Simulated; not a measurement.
# VCl2O2H4, r2SCAN +U: a self-consistent calculation at fixed positions

Program: an electronic-structure code (development build), plane waves with its own PAW datasets. The cell is a known structure type with other elements put in, at an estimated volume. It was generated, and needn't be a real material.

## Input

Lengths are in Å, energies in eV and positions fractional. Keys for the starting density, mixing and convergence are left out.

```yaml
crystal:
  lattice:
    - [3.666682, 4.30865, 0.0]
    - [3.666682, -4.30865, 0.0]
    - [0.474262, 0.0, -3.563889]
  atoms:
    - { symbol: V, position: [0.0, 0.0, 0.0] }
    - { symbol: Cl, position: [0.2373, 0.2373, 0.4418] }
    - { symbol: Cl, position: [0.7627, 0.7627, 0.5582] }
    - { symbol: O, position: [0.2378, 0.7622, 0.0] }
    - { symbol: O, position: [0.7622, 0.2378, 0.0] }
    - { symbol: H, position: [0.376155, 0.759709, 0.818848] }
    - { symbol: H, position: [0.240291, 0.623845, 0.181152] }
    - { symbol: H, position: [0.623845, 0.240291, 0.181152] }
    - { symbol: H, position: [0.759709, 0.376155, 0.818848] }
kpoints:
  mp_grid: { grid: [3, 3, 5], shift: [0.5, 0.5, 0.0] }
magnetization:
  spin_polarized: true
scf:
  occupations: { method: methfessel_paxton, width: 0.0322 }
hamiltonian:
  pseudopotentials: { kind: paw }
  xc: r2scan
  hubbard:
    projectors: atomic
    sites: [{ species: V, l: d, u_eff: 5.5 }]
    double_counting: amf
basis:
  ecutwfc: 500
```

## Result

- Free energy: -6294.0883 eV per cell, -699.3431 eV per atom (its zero depends on the PAW datasets)
- Energy extrapolated to zero smearing: -6294.0883 eV per cell
- Valence electrons: 43
- k-points at the start of the run: 16
- Spin: collinear
- Total spin moment of the cell: about -1.0 μB

Electrons near each atom are the smooth valence density's integral over a sphere (radii in Å: V 1.40, Cl 1.28, O 0.95, H 0.66). The spheres may overlap, only waves up to 11 Å⁻¹ are summed, and the values aren't ionic charges. The spin moments are the program's own, from other spheres that don't overlap.

| Atom | Electrons | Spin moment, μB |
|---|---|---|
| V 1 | 12.12 | -0.72 |
| Cl 2 | 6.31 | -0.02 |
| Cl 3 | 6.31 | -0.02 |
| O 4 | 6.05 | -0.01 |
| O 5 | 6.05 | -0.01 |
| H 6 | 1.02 | 0.00 |
| H 7 | 1.02 | 0.00 |
| H 8 | 1.02 | 0.00 |
| H 9 | 1.02 | 0.00 |

Eigenvalues of the Hubbard occupation matrices (spin up; spin down):

- V 1 3d: 0.06 0.08 0.24 0.25 0.99; 0.05 0.19 0.24 0.99 0.99

Long-wave Fourier components of the smooth valence density, as its integral over the cell times exp(-iG·r), in electrons:

| h k l | d, Å | Re | Im |
|---|---|---|---|
| 0 1 0 | 5.556 | 11.9 | 0.00 |
| 1 0 0 | 5.556 | 11.9 | 0.00 |
| 1 -1 0 | 4.309 | 7.79 | 0.00 |
| 1 1 0 | 3.635 | 12.0 | 0.00 |
| 0 0 1 | 3.564 | 12.0 | 0.00 |
| 0 1 1 | 3.147 | 5.50 | 0.00 |
| 1 0 1 | 3.147 | 5.50 | 0.00 |
| 0 1 -1 | 2.871 | 10.6 | 0.00 |
| 1 0 -1 | 2.871 | 10.6 | 0.00 |
| 0 2 0 | 2.778 | -7.65 | 0.00 |
| 2 0 0 | 2.778 | -7.65 | 0.00 |
| 1 -1 1 | 2.746 | -6.99 | 0.00 |
| 1 -1 -1 | 2.746 | -6.99 | 0.00 |
| 1 1 1 | 2.731 | 23.1 | 0.00 |

This state isn't known to be the ground state.
